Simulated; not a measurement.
# ZnCe, a composed functional: a self-consistent calculation at fixed positions

Program: an electronic-structure code (development build), plane waves with its own PAW datasets. The cell is a known structure type with other elements put in, then strained and with its atoms displaced. It was generated, and needn't be a real material.

## Input

Lengths are in Å, energies in eV and positions fractional. Keys for the starting density, mixing and convergence are left out.

```yaml
crystal:
  lattice:
    - [3.654587, 0.028832, 0.02797]
    - [0.028832, 3.680172, 0.023741]
    - [0.02797, 0.023741, 3.663681]
  atoms:
    - { symbol: Zn, position: [0.011685, 0.976552, 0.985519] }
    - { symbol: Ce, position: [0.506731, 0.483571, 0.527402] }
kpoints:
  mp_grid: { grid: [5, 5, 5], shift: [0.0, 0.0, 0.5] }
magnetization:
  spin_polarized: false
scf:
  occupations: { method: fermi_dirac, width: 0.0634 }
  lower_state_search: "off"
hamiltonian:
  pseudopotentials: { kind: paw }
  xc: { exchange: { b88: 0.75, rpbe: 0.25 }, correlation: lyp }
basis:
  ecutwfc: 420
```

## Result

- Free energy: -9918.8780 eV per cell, -4959.4390 eV per atom (its zero depends on the PAW datasets)
- Energy extrapolated to zero smearing: -9918.8360 eV per cell
- Valence electrons: 24
- k-points at the start of the run: 63
- Spin: not polarised

Electrons near each atom are the smooth valence density's integral over a sphere (radii in Å: Zn 1.40, Ce 1.40). The spheres may overlap, only waves up to 11 Å⁻¹ are summed, and the values aren't ionic charges.

| Atom | Electrons |
|---|---|
| Zn 1 | 11.28 |
| Ce 2 | 9.39 |

Long-wave Fourier components of the smooth valence density, as its integral over the cell times exp(-iG·r), in electrons:

| h k l | d, Å | Re | Im |
|---|---|---|---|
| 0 1 0 | 3.680 | 3.20 | 0.75 |
| 0 0 1 | 3.663 | 3.35 | 1.92 |
| 1 0 0 | 3.654 | 3.28 | -0.43 |
| 1 1 0 | 2.613 | 11.2 | 0.78 |
| 0 1 1 | 2.613 | 11.0 | 1.60 |
| 1 0 1 | 2.607 | 11.1 | -0.60 |
| 0 1 -1 | 2.580 | 10.9 | 1.35 |
| 1 -1 0 | 2.573 | 10.8 | -2.17 |
| 1 0 -1 | 2.568 | 10.9 | -0.83 |
| 1 1 1 | 2.148 | 4.48 | 1.34 |
| 1 1 -1 | 2.108 | 4.65 | -0.58 |
| 1 -1 1 | 2.107 | 4.64 | -0.23 |
| 1 -1 -1 | 2.104 | 4.28 | -2.07 |
| 0 2 0 | 1.840 | 6.62 | 1.91 |

This state isn't known to be the ground state.
